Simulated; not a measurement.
# Y2H4Rh6, PBE +U: a self-consistent calculation at fixed positions

Program: an electronic-structure code (development build), plane waves with its own PAW datasets. The cell is a known structure type with other elements put in, at an estimated volume. It was generated, and needn't be a real material.

## Input

Lengths are in Å, energies in eV and positions fractional. Keys for the starting density, mixing and convergence are left out.

```yaml
crystal:
  lattice:
    - [2.73914513, 4.74434221, 0.0]
    - [8.21743337, -4.74434221, 0.0]
    - [0.0, 0.0, 3.02650187]
  atoms:
    - { symbol: "Y", position: [0.0, 0.0, 0.0] }
    - { symbol: "Y", position: [0.5, 0.5, 0.0] }
    - { symbol: H, position: [0.0, 0.3333, 0.0] }
    - { symbol: H, position: [0.5, 0.8333, 0.0] }
    - { symbol: H, position: [0.49995, 0.16665, 0.0] }
    - { symbol: H, position: [0.99995, 0.66665, 0.0] }
    - { symbol: Rh, position: [0.25, 0.25, 0.5] }
    - { symbol: Rh, position: [0.75, 0.75, 0.5] }
    - { symbol: Rh, position: [0.0, 0.5, 0.5] }
    - { symbol: Rh, position: [0.5, 0.0, 0.5] }
    - { symbol: Rh, position: [0.25, 0.75, 0.5] }
    - { symbol: Rh, position: [0.75, 0.25, 0.5] }
kpoints:
  mp_grid: { grid: [4, 2, 6], shift: [0.0, 0.0, 0.5] }
magnetization:
  spin_polarized: false
scf:
  occupations: { method: fermi_dirac }
hamiltonian:
  pseudopotentials: { kind: paw }
  xc: pbe
  hubbard:
    projectors: all-electron-ortho-atomic
    sites: [{ species: Rh, l: d, u: 1.94, j: 0.41 }]
basis:
  ecutwfc: 420
```

## Result

- Free energy: -46173.8488 eV per cell, -3847.8207 eV per atom (its zero depends on the PAW datasets)
- Energy extrapolated to zero smearing: -46173.7043 eV per cell
- Valence electrons: 128
- k-points at the start of the run: 18
- Spin: not polarised

Electrons near each atom are the smooth valence density's integral over a sphere (radii in Å: Y 1.40, H 0.66, Rh 1.40). The spheres may overlap, only waves up to 11 Å⁻¹ are summed, and the values aren't ionic charges.

| Atom | Electrons |
|---|---|
| Y 1 | 8.91 |
| Y 2 | 8.91 |
| H 3 | 0.54 |
| H 4 | 0.54 |
| H 5 | 0.54 |
| H 6 | 0.54 |
| Rh 7 | 16.23 |
| Rh 8 | 16.23 |
| Rh 9 | 16.22 |
| Rh 10 | 16.22 |
| Rh 11 | 16.23 |
| Rh 12 | 16.23 |

Eigenvalues of the Hubbard occupation matrices (for one spin):

- Rh 7 4d: 0.76 0.81 0.83 0.88 0.93
- Rh 8 4d: 0.76 0.81 0.83 0.88 0.93
- Rh 9 4d: 0.77 0.81 0.83 0.88 0.93
- Rh 10 4d: 0.77 0.81 0.83 0.88 0.93
- Rh 11 4d: 0.76 0.81 0.83 0.88 0.93
- Rh 12 4d: 0.76 0.81 0.83 0.88 0.93

Long-wave Fourier components of the smooth valence density, as its integral over the cell times exp(-iG·r), in electrons:

| h k l | d, Å | Re | Im |
|---|---|---|---|
| 1 -1 0 | 4.744 | -14.1 | 0.00 |
| 1 1 0 | 4.744 | -14.1 | 0.00 |
| 0 2 0 | 4.744 | -14.1 | 0.00 |
| 0 0 1 | 3.026 | -52.0 | 0.00 |
| 2 0 0 | 2.739 | -8.34 | 0.00 |
| 1 -3 0 | 2.739 | -8.35 | 0.00 |
| 1 3 0 | 2.739 | -8.35 | 0.00 |
| 1 -1 1 | 2.551 | 25.8 | 0.00 |
| 1 -1 -1 | 2.551 | 25.8 | 0.00 |
| 1 1 1 | 2.551 | 25.8 | 0.00 |
| 1 1 -1 | 2.551 | 25.8 | 0.00 |
| 0 2 1 | 2.551 | 25.8 | 0.00 |
| 0 2 -1 | 2.551 | 25.8 | 0.00 |
| 2 -2 0 | 2.372 | 57.2 | 0.00 |

This state isn't known to be the ground state.
